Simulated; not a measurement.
# Cr2Si6Ce, PBE: a self-consistent calculation at fixed positions

Program: an electronic-structure code (development build), plane waves with its own PAW datasets. The cell is a known structure type with other elements put in, then strained and with its atoms displaced. It was generated, and needn't be a real material.

## Input

Lengths are in Å, energies in eV and positions fractional. Keys for the starting density, mixing and convergence are left out.

```yaml
crystal:
  lattice:
    - [-0.026571, -0.069285, 3.604841]
    - [3.548121, -4.949521, 1.867219]
    - [3.774626, 5.107199, -1.92341]
  atoms:
    - { symbol: Cr, position: [0.109312, 0.832952, 0.121067] }
    - { symbol: Cr, position: [0.840684, 0.166379, 0.856909] }
    - { symbol: Si, position: [0.348059, 0.836302, 0.54499] }
    - { symbol: Si, position: [0.674211, 0.154318, 0.488792] }
    - { symbol: Si, position: [0.696646, 0.529983, 0.877456] }
    - { symbol: Si, position: [0.36291, 0.478314, 0.130644] }
    - { symbol: Si, position: [0.519868, 0.881246, 0.893795] }
    - { symbol: Si, position: [0.440834, 0.133399, 0.151537] }
    - { symbol: Ce, position: [0.012744, 0.481009, 0.461464] }
kpoints:
  mp_grid: { grid: [5, 3, 3], shift: [0.5, 0.5, 0.5] }
magnetization:
  spin_polarized: false
scf:
  occupations: { method: fermi_dirac }
  lower_state_search: "off"
hamiltonian:
  pseudopotentials: { kind: paw }
  xc: pbe
basis:
  ecutwfc: 420
```

## Result

- Free energy: -17140.7657 eV per cell, -1904.5295 eV per atom (its zero depends on the PAW datasets)
- Energy extrapolated to zero smearing: -17140.6247 eV per cell
- Valence electrons: 64
- k-points at the start of the run: 23
- Spin: not polarised

Electrons near each atom are the smooth valence density's integral over a sphere (radii in Å: Cr 1.40, Si 1.40, Ce 1.40). The spheres may overlap, only waves up to 11 Å⁻¹ are summed, and the values aren't ionic charges.

| Atom | Electrons |
|---|---|
| Cr 1 | 13.91 |
| Cr 2 | 13.80 |
| Si 3 | 3.65 |
| Si 4 | 3.82 |
| Si 5 | 3.99 |
| Si 6 | 4.05 |
| Si 7 | 4.74 |
| Si 8 | 4.60 |
| Ce 9 | 9.75 |

Long-wave Fourier components of the smooth valence density, as its integral over the cell times exp(-iG·r), in electrons:

| h k l | d, Å | Re | Im |
|---|---|---|---|
| 0 0 1 | 6.019 | 10.3 | -1.15 |
| 0 1 0 | 5.788 | 4.86 | -1.01 |
| 0 1 -1 | 4.988 | 1.28 | -0.29 |
| 0 1 1 | 3.659 | 21.3 | 4.12 |
| 1 1 -1 | 3.430 | 9.90 | -0.78 |
| 1 0 0 | 3.349 | 12.9 | 1.70 |
| 1 0 -1 | 3.250 | 15.3 | 2.99 |
| 1 1 0 | 3.215 | 13.8 | 2.50 |
| 0 1 -2 | 3.075 | -19.3 | 4.74 |
| 0 0 2 | 3.010 | 4.34 | 1.57 |
| 0 2 -1 | 2.982 | -19.1 | 1.58 |
| 0 2 0 | 2.894 | -4.22 | 0.89 |
| 1 1 -2 | 2.790 | -10.0 | 1.87 |
| 1 2 -1 | 2.721 | -14.5 | -1.11 |

This state isn't known to be the ground state.
